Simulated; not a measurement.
# Ru2K6, LDA with spin-orbit coupling: a self-consistent calculation at fixed positions

Program: an electronic-structure code (development build), plane waves with its own PAW datasets. The cell is a known structure type with other elements put in, at an estimated volume. It was generated, and needn't be a real material.

## Input

Lengths are in Å, energies in eV and positions fractional. Keys for the starting density, mixing and convergence are left out.

```yaml
crystal:
  lattice:
    - [5.617355, 0.0, 0.0]
    - [-2.808677, 4.864773, 0.0]
    - [0.0, 0.0, 9.930924]
  atoms:
    - { symbol: Ru, position: [0.3333, 0.6667, 0.25], spin: 2, spin_axis: [0.0, 0.0, 1.0] }
    - { symbol: Ru, position: [0.6666, 0.3333, 0.75], spin: 2, spin_axis: [0.0, 0.0, 1.0] }
    - { symbol: K, position: [0.0, 0.0, 0.25] }
    - { symbol: K, position: [0.0, 0.0, 0.75] }
    - { symbol: K, position: [0.3333, 0.6667, 0.583] }
    - { symbol: K, position: [0.6666, 0.3333, 0.083] }
    - { symbol: K, position: [0.3333, 0.6667, 0.917] }
    - { symbol: K, position: [0.6667, 0.3334, 0.417] }
kpoints:
  mp_grid: { grid: [4, 4, 2], shift: [0.0, 0.0, 0.0] }
magnetization:
  noncollinear: true
  spin_orbit: true
scf:
  occupations: { method: fermi_dirac }
hamiltonian:
  pseudopotentials: { kind: paw_fr }
  xc: lda
basis:
  ecutwfc: 420
```

## Result

- Free energy: -20488.3696 eV per cell, -2561.0462 eV per atom (its zero depends on the PAW datasets)
- Energy extrapolated to zero smearing: -20488.1345 eV per cell
- Valence electrons: 86
- k-points at the start of the run: 32
- Spin: spinor wavefunctions
- Total spin moment of the cell: about (0.0, 0.0, 2.6) μB

Electrons near each atom are the smooth valence density's integral over a sphere (radii in Å: Ru 1.40, K 1.40). The spheres may overlap, only waves up to 11 Å⁻¹ are summed, and the values aren't ionic charges. The spin moments are the program's own, under a smooth weight round each atom that overlaps its neighbours', so an atom can show some of a neighbour's spin and they needn't add up to the total.

| Atom | Electrons | Spin moment (x, y, z), μB |
|---|---|---|
| Ru 1 | 14.80 | 0.00, 0.00, 1.07 |
| Ru 2 | 14.80 | 0.00, 0.00, 1.07 |
| K 3 | 7.89 | 0.00, 0.00, -0.01 |
| K 4 | 7.89 | 0.00, 0.00, -0.01 |
| K 5 | 7.87 | 0.00, 0.00, -0.01 |
| K 6 | 7.87 | 0.00, 0.00, -0.01 |
| K 7 | 7.87 | 0.00, 0.00, -0.01 |
| K 8 | 7.87 | 0.00, 0.00, -0.01 |

Long-wave Fourier components of the smooth valence density, as its integral over the cell times exp(-iG·r), in electrons:

| h k l | d, Å | Re | Im |
|---|---|---|---|
| 0 0 2 | 4.965 | -26.7 | 0.00 |
| 0 1 0 | 4.865 | -13.3 | 0.00 |
| 1 0 0 | 4.865 | -13.3 | -0.01 |
| 1 -1 0 | 4.865 | -13.3 | -0.01 |
| 0 1 1 | 4.369 | 10.6 | 0.00 |
| 0 1 -1 | 4.369 | -10.6 | 0.00 |
| 1 0 1 | 4.369 | -10.6 | -0.01 |
| 1 0 -1 | 4.369 | 10.6 | 0.00 |
| 1 -1 1 | 4.369 | 10.6 | 0.00 |
| 1 -1 -1 | 4.369 | -10.6 | 0.00 |
| 0 1 2 | 3.475 | -6.13 | 0.00 |
| 0 1 -2 | 3.475 | -6.13 | 0.00 |
| 1 0 2 | 3.475 | -6.12 | 0.01 |
| 1 0 -2 | 3.475 | -6.12 | 0.00 |

This state isn't known to be the ground state.
